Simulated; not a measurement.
# Zr4As4, revPBE: a self-consistent calculation at fixed positions

Program: an electronic-structure code (development build), plane waves with its own PAW datasets. The cell is strained, with displaced atoms. It was generated, and needn't be a real material.

## Input

Lengths are in Å, energies in eV and positions fractional. Keys for the starting density, mixing and convergence are left out.

```yaml
crystal:
  lattice:
    - [1.893695, 3.433215, 0.019589]
    - [-1.898015, 3.435709, -0.030223]
    - [0.168489, -0.020765, 13.100541]
  atoms:
    - { symbol: Zr, position: [0.33762, 0.335314, 0.116619] }
    - { symbol: Zr, position: [0.658265, 0.665252, 0.614932] }
    - { symbol: Zr, position: [0.350348, 0.309747, 0.386346] }
    - { symbol: Zr, position: [0.659018, 0.66456, 0.882482] }
    - { symbol: As, position: [0.992402, 0.006233, 0.999255] }
    - { symbol: As, position: [0.987447, 0.002909, 0.494977] }
    - { symbol: As, position: [0.667748, 0.672172, 0.247724] }
    - { symbol: As, position: [0.335784, 0.342718, 0.752514] }
kpoints:
  mp_grid: { grid: [5, 5, 2], shift: [0.5, 0.5, 0.5] }
magnetization:
  spin_polarized: false
scf:
  occupations: { method: fermi_dirac }
  lower_state_search: "off"
hamiltonian:
  pseudopotentials: { kind: paw }
  xc: revpbe
basis:
  ecutwfc: 420
```

## Result

- Free energy: -36204.9602 eV per cell, -4525.6200 eV per atom (its zero depends on the PAW datasets)
- Energy extrapolated to zero smearing: -36204.9157 eV per cell
- Valence electrons: 108
- k-points at the start of the run: 25
- Spin: not polarised

Electrons near each atom are the smooth valence density's integral over a sphere (radii in Å: Zr 1.40, As 1.40). The spheres may overlap, only waves up to 11 Å⁻¹ are summed, and the values aren't ionic charges.

| Atom | Electrons |
|---|---|
| Zr 1 | 9.99 |
| Zr 2 | 9.95 |
| Zr 3 | 10.03 |
| Zr 4 | 10.00 |
| As 5 | 14.43 |
| As 6 | 14.47 |
| As 7 | 14.19 |
| As 8 | 14.20 |

Long-wave Fourier components of the smooth valence density, as its integral over the cell times exp(-iG·r), in electrons:

| h k l | d, Å | Re | Im |
|---|---|---|---|
| 0 0 1 | 13.097 | 0.18 | -0.28 |
| 0 0 2 | 6.549 | 4.64 | 1.02 |
| 0 0 3 | 4.366 | -1.77 | -1.18 |
| 1 1 0 | 3.434 | -1.56 | 0.98 |
| 1 1 -1 | 3.325 | 3.63 | -1.61 |
| 0 1 0 | 3.321 | -1.88 | -0.57 |
| 1 1 1 | 3.320 | -3.06 | 0.90 |
| 1 0 0 | 3.317 | -3.79 | 1.61 |
| 0 0 4 | 3.274 | 17.5 | 1.55 |
| 0 1 -1 | 3.237 | -4.07 | 1.90 |
| 1 0 1 | 3.232 | 4.41 | -0.93 |
| 0 1 1 | 3.200 | 2.52 | -1.64 |
| 1 0 -1 | 3.200 | -3.89 | -0.12 |
| 1 1 -2 | 3.045 | 29.2 | -0.10 |

This state isn't known to be the ground state.
